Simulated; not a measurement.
# SePb, r2SCAN: a self-consistent calculation at fixed positions

Program: an electronic-structure code (development build), plane waves with its own PAW datasets. The cell is a known structure type with other elements put in, at an estimated volume. It was generated, and needn't be a real material.

## Input

Lengths are in Å, energies in eV and positions fractional. Keys for the starting density, mixing and convergence are left out.

```yaml
crystal:
  lattice:
    - [0.0, 3.062984, 3.062984]
    - [3.062984, 0.0, 3.062984]
    - [3.062984, 3.062984, 0.0]
  atoms:
    - { symbol: Se, position: [0.5, 0.5, 0.5] }
    - { symbol: Pb, position: [0.0, 0.0, 0.0] }
kpoints:
  mp_grid: { grid: [5, 5, 5], shift: [0.0, 0.0, 0.0] }
magnetization:
  spin_polarized: false
scf:
  occupations: { method: fermi_dirac }
  lower_state_search: "off"
hamiltonian:
  pseudopotentials: { kind: paw }
  xc: r2scan
basis:
  ecutwfc: 500
```

## Result

- Free energy: -17400.3349 eV per cell, -8700.1675 eV per atom (its zero depends on the PAW datasets)
- Energy extrapolated to zero smearing: -17400.3348 eV per cell
- Valence electrons: 30
- k-points at the start of the run: 10
- Spin: not polarised

Electrons near each atom are the smooth valence density's integral over a sphere (radii in Å: Se 1.40, Pb 1.40). The spheres may overlap, only waves up to 11 Å⁻¹ are summed, and the values aren't ionic charges.

| Atom | Electrons |
|---|---|
| Se 1 | 15.01 |
| Pb 2 | 11.81 |

Long-wave Fourier components of the smooth valence density, as its integral over the cell times exp(-iG·r), in electrons:

| h k l | d, Å | Re | Im |
|---|---|---|---|
| 0 0 1 | 3.537 | -3.39 | 0.00 |
| 0 1 0 | 3.537 | -3.39 | 0.00 |
| 1 0 0 | 3.537 | -3.39 | 0.00 |
| 1 1 1 | 3.537 | -3.39 | 0.00 |
| 0 1 1 | 3.063 | 18.7 | 0.00 |
| 1 0 1 | 3.063 | 18.7 | 0.00 |
| 1 1 0 | 3.063 | 18.7 | 0.00 |
| 0 1 -1 | 2.166 | 13.3 | 0.00 |
| 1 0 -1 | 2.166 | 13.3 | 0.00 |
| 1 1 2 | 2.166 | 13.3 | 0.00 |
| 1 2 1 | 2.166 | 13.3 | 0.00 |
| 1 -1 0 | 2.166 | 13.3 | 0.00 |
| 2 1 1 | 2.166 | 13.3 | 0.00 |
| 0 1 2 | 1.847 | -3.39 | 0.00 |

This state isn't known to be the ground state.
